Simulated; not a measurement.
# CsCrP2S7, r2SCAN: a self-consistent calculation at fixed positions

Program: an electronic-structure code (development build), plane waves with its own PAW datasets. The cell matches entry 2228057 of the Crystallography Open Database, at 0.981 times its volume per atom.

## Input

Lengths are in Å, energies in eV and positions fractional. Keys for the starting density, mixing and convergence are left out.

```yaml
crystal:
  lattice:
    - [4.265743, 4.742359, 0.0]
    - [4.265743, -4.742359, 0.0]
    - [0.88379, 0.0, -6.648513]
  atoms:
    - { symbol: Cs, position: [0.89716, 0.10284, 0.0] }
    - { symbol: Cr, position: [0.48837, 0.51163, 0.5] }
    - { symbol: P, position: [0.94007, 0.66113, 0.5753] }
    - { symbol: P, position: [0.33887, 0.05993, 0.4247] }
    - { symbol: S, position: [0.67587, 0.64289, 0.7663] }
    - { symbol: S, position: [0.35711, 0.32413, 0.2337] }
    - { symbol: S, position: [0.84387, 0.52393, 0.3352] }
    - { symbol: S, position: [0.47607, 0.15613, 0.6648] }
    - { symbol: S, position: [0.17438, 0.54942, 0.7166] }
    - { symbol: S, position: [0.45058, 0.82562, 0.2834] }
    - { symbol: S, position: [0.0073, 0.9927, 0.5] }
kpoints:
  mp_grid: { grid: [3, 3, 3], shift: [0.5, 0.5, 0.5] }
magnetization:
  spin_polarized: false
scf:
  occupations: { method: fermi_dirac }
  lower_state_search: "off"
hamiltonian:
  pseudopotentials: { kind: paw }
  xc: r2scan
basis:
  ecutwfc: 500
```

## Result

- Free energy: -16933.6718 eV per cell, -1539.4247 eV per atom (its zero depends on the PAW datasets)
- Energy extrapolated to zero smearing: -16933.5330 eV per cell
- Valence electrons: 75
- k-points at the start of the run: 10
- Spin: not polarised

Electrons near each atom are the smooth valence density's integral over a sphere (radii in Å: Cs 1.40, Cr 1.40, P 1.39, S 1.32). The spheres may overlap, only waves up to 11 Å⁻¹ are summed, and the values aren't ionic charges.

| Atom | Electrons |
|---|---|
| Cs 1 | 6.69 |
| Cr 2 | 13.42 |
| P 3 | 5.69 |
| P 4 | 5.69 |
| S 5 | 5.51 |
| S 6 | 5.51 |
| S 7 | 5.49 |
| S 8 | 5.49 |
| S 9 | 5.52 |
| S 10 | 5.52 |
| S 11 | 5.54 |

Long-wave Fourier components of the smooth valence density, as its integral over the cell times exp(-iG·r), in electrons:

| h k l | d, Å | Re | Im |
|---|---|---|---|
| 0 0 1 | 6.649 | -24.1 | 0.00 |
| 0 1 0 | 6.312 | -10.6 | 0.92 |
| 1 0 0 | 6.312 | -10.6 | -0.92 |
| 0 1 1 | 4.821 | 8.77 | -8.44 |
| 1 0 1 | 4.821 | 8.77 | 8.44 |
| 1 -1 0 | 4.742 | 14.7 | -3.02 |
| 0 1 -1 | 4.368 | 13.8 | -2.06 |
| 1 0 -1 | 4.368 | 13.8 | 2.06 |
| 1 1 0 | 4.229 | 5.38 | 0.00 |
| 1 -1 1 | 3.861 | -8.81 | 9.51 |
| 1 -1 -1 | 3.861 | -8.81 | 9.51 |
| 1 1 1 | 3.802 | -10.2 | 0.00 |
| 1 1 -1 | 3.373 | 0.84 | 0.00 |
| 0 0 2 | 3.324 | 4.25 | 0.00 |

This state isn't known to be the ground state.
